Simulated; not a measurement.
# Mn2Se4Cs4, a composed functional: a self-consistent calculation at fixed positions

Program: an electronic-structure code (development build), plane waves with its own PAW datasets. The cell is strained, with displaced atoms. It was generated, and needn't be a real material.

## Input

Lengths are in Å, energies in eV and positions fractional. Keys for the starting density, mixing and convergence are left out.

```yaml
crystal:
  lattice:
    - [0.046881, 0.211269, 6.496623]
    - [7.545678, -0.148135, 0.053228]
    - [3.609609, 6.868638, -2.995335]
  atoms:
    - { symbol: Mn, position: [0.249196, 0.006352, 0.003202] }
    - { symbol: Mn, position: [0.746262, 0.007015, 0.995784] }
    - { symbol: Se, position: [0.905287, 0.269048, 0.805194] }
    - { symbol: Se, position: [0.100887, 0.713544, 0.196505] }
    - { symbol: Se, position: [0.591201, 0.09013, 0.19351] }
    - { symbol: Se, position: [0.407526, 0.910967, 0.807434] }
    - { symbol: Cs, position: [0.138822, 0.19742, 0.293144] }
    - { symbol: Cs, position: [0.84533, 0.812712, 0.703339] }
    - { symbol: Cs, position: [0.357546, 0.480064, 0.708012] }
    - { symbol: Cs, position: [0.644306, 0.522402, 0.301754] }
kpoints:
  mp_grid: { grid: [3, 3, 3], shift: [0.0, 0.5, 0.0] }
magnetization:
  spin_polarized: false
scf:
  occupations: { method: fermi_dirac }
  lower_state_search: "off"
hamiltonian:
  pseudopotentials: { kind: paw }
  xc: { exchange: rpbe, correlation: lyp }
basis:
  ecutwfc: 420
```

## Result

- Free energy: -52417.0629 eV per cell, -5241.7063 eV per atom (its zero depends on the PAW datasets)
- Energy extrapolated to zero smearing: -52416.8312 eV per cell
- Valence electrons: 130
- k-points at the start of the run: 14
- Spin: not polarised

Electrons near each atom are the smooth valence density's integral over a sphere (radii in Å: Mn 1.40, Se 1.40, Cs 1.40). The spheres may overlap, only waves up to 11 Å⁻¹ are summed, and the values aren't ionic charges.

| Atom | Electrons |
|---|---|
| Mn 1 | 14.30 |
| Mn 2 | 14.30 |
| Se 3 | 15.10 |
| Se 4 | 15.04 |
| Se 5 | 15.10 |
| Se 6 | 15.08 |
| Cs 7 | 6.71 |
| Cs 8 | 6.71 |
| Cs 9 | 6.72 |
| Cs 10 | 6.71 |

Long-wave Fourier components of the smooth valence density, as its integral over the cell times exp(-iG·r), in electrons:

| h k l | d, Å | Re | Im |
|---|---|---|---|
| 0 0 1 | 7.033 | 40.2 | 0.06 |
| 0 1 0 | 6.760 | 38.7 | -1.55 |
| 0 1 1 | 6.537 | 39.1 | 0.33 |
| 1 0 0 | 6.041 | -1.07 | -0.15 |
| 1 0 -1 | 5.750 | 1.09 | -0.34 |
| 1 1 0 | 4.957 | -0.19 | 0.25 |
| 1 -1 -1 | 4.878 | 1.10 | -1.16 |
| 1 -1 0 | 4.157 | -28.4 | 1.92 |
| 1 1 1 | 4.097 | 27.6 | 0.97 |
| 0 1 -1 | 4.055 | 28.2 | -2.95 |
| 1 1 -1 | 4.008 | -28.1 | -0.65 |
| 1 0 1 | 3.923 | -2.13 | -0.69 |
| 0 1 2 | 3.912 | 26.3 | -0.27 |
| 1 -1 -2 | 3.875 | 30.0 | -2.20 |

This state isn't known to be the ground state.
